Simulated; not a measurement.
# YBaFe2O5, PBE: a self-consistent calculation at fixed positions

Program: an electronic-structure code (development build), plane waves with its own PAW datasets. The cell matches entry 4313212 of the Crystallography Open Database, at 1.009 times its volume per atom.

## Input

Lengths are in Å, energies in eV and positions fractional. Keys for the starting density, mixing and convergence are left out.

```yaml
crystal:
  lattice:
    - [3.945386, 0.0, 0.0]
    - [0.0, 3.925465, 0.0]
    - [0.0, 0.0, 7.588444]
  atoms:
    - { symbol: "Y", position: [0.0, 0.0, 0.5] }
    - { symbol: Ba, position: [0.0, 0.0, 0.0] }
    - { symbol: Fe, position: [0.5, 0.5, 0.26399] }
    - { symbol: Fe, position: [0.5, 0.5, 0.73601] }
    - { symbol: O, position: [0.5, 0.5, 0.0] }
    - { symbol: O, position: [0.5, 0.0, 0.3137] }
    - { symbol: O, position: [0.5, 0.0, 0.6863] }
    - { symbol: O, position: [0.0, 0.5, 0.3127] }
    - { symbol: O, position: [0.0, 0.5, 0.6873] }
kpoints:
  mp_grid: { grid: [5, 5, 3], shift: [0.5, 0.5, 0.0] }
magnetization:
  spin_polarized: false
scf:
  occupations: { method: fermi_dirac }
  lower_state_search: "off"
hamiltonian:
  pseudopotentials: { kind: paw }
  xc: pbe
basis:
  ecutwfc: 420
```

## Result

- Free energy: -21601.9927 eV per cell, -2400.2214 eV per atom (its zero depends on the PAW datasets)
- Energy extrapolated to zero smearing: -21601.7995 eV per cell
- Valence electrons: 83
- k-points at the start of the run: 18
- Spin: not polarised

Electrons near each atom are the smooth valence density's integral over a sphere (radii in Å: Y 1.40, Ba 1.40, Fe 1.40, O 0.95). The spheres may overlap, only waves up to 11 Å⁻¹ are summed, and the values aren't ionic charges.

| Atom | Electrons |
|---|---|
| Y 1 | 8.86 |
| Ba 2 | 7.38 |
| Fe 3 | 16.04 |
| Fe 4 | 16.04 |
| O 5 | 5.62 |
| O 6 | 5.66 |
| O 7 | 5.66 |
| O 8 | 5.66 |
| O 9 | 5.66 |

Long-wave Fourier components of the smooth valence density, as the integral over the cell of the density times exp(-iG·r), in electrons:

| h k l | d, Å | Re | Im |
|---|---|---|---|
| 0 0 1 | 7.588 | -7.06 | 0.00 |
| 1 0 0 | 3.945 | -18.9 | 0.00 |
| 0 1 0 | 3.925 | -18.9 | 0.00 |
| 0 0 2 | 3.794 | -22.6 | 0.00 |
| 1 0 1 | 3.501 | -4.46 | 0.00 |
| 1 0 -1 | 3.501 | -4.46 | 0.00 |
| 0 1 1 | 3.487 | -4.57 | 0.00 |
| 0 1 -1 | 3.487 | -4.57 | 0.00 |
| 1 1 0 | 2.783 | 16.6 | 0.00 |
| 1 -1 0 | 2.783 | 16.6 | 0.00 |
| 1 0 2 | 2.735 | 24.4 | 0.00 |
| 1 0 -2 | 2.735 | 24.4 | 0.00 |
| 0 1 2 | 2.728 | 24.5 | 0.00 |
| 0 1 -2 | 2.728 | 24.5 | 0.00 |

This state isn't known to be the ground state. Spin polarisation was switched off, and a magnetic state may lie much lower.
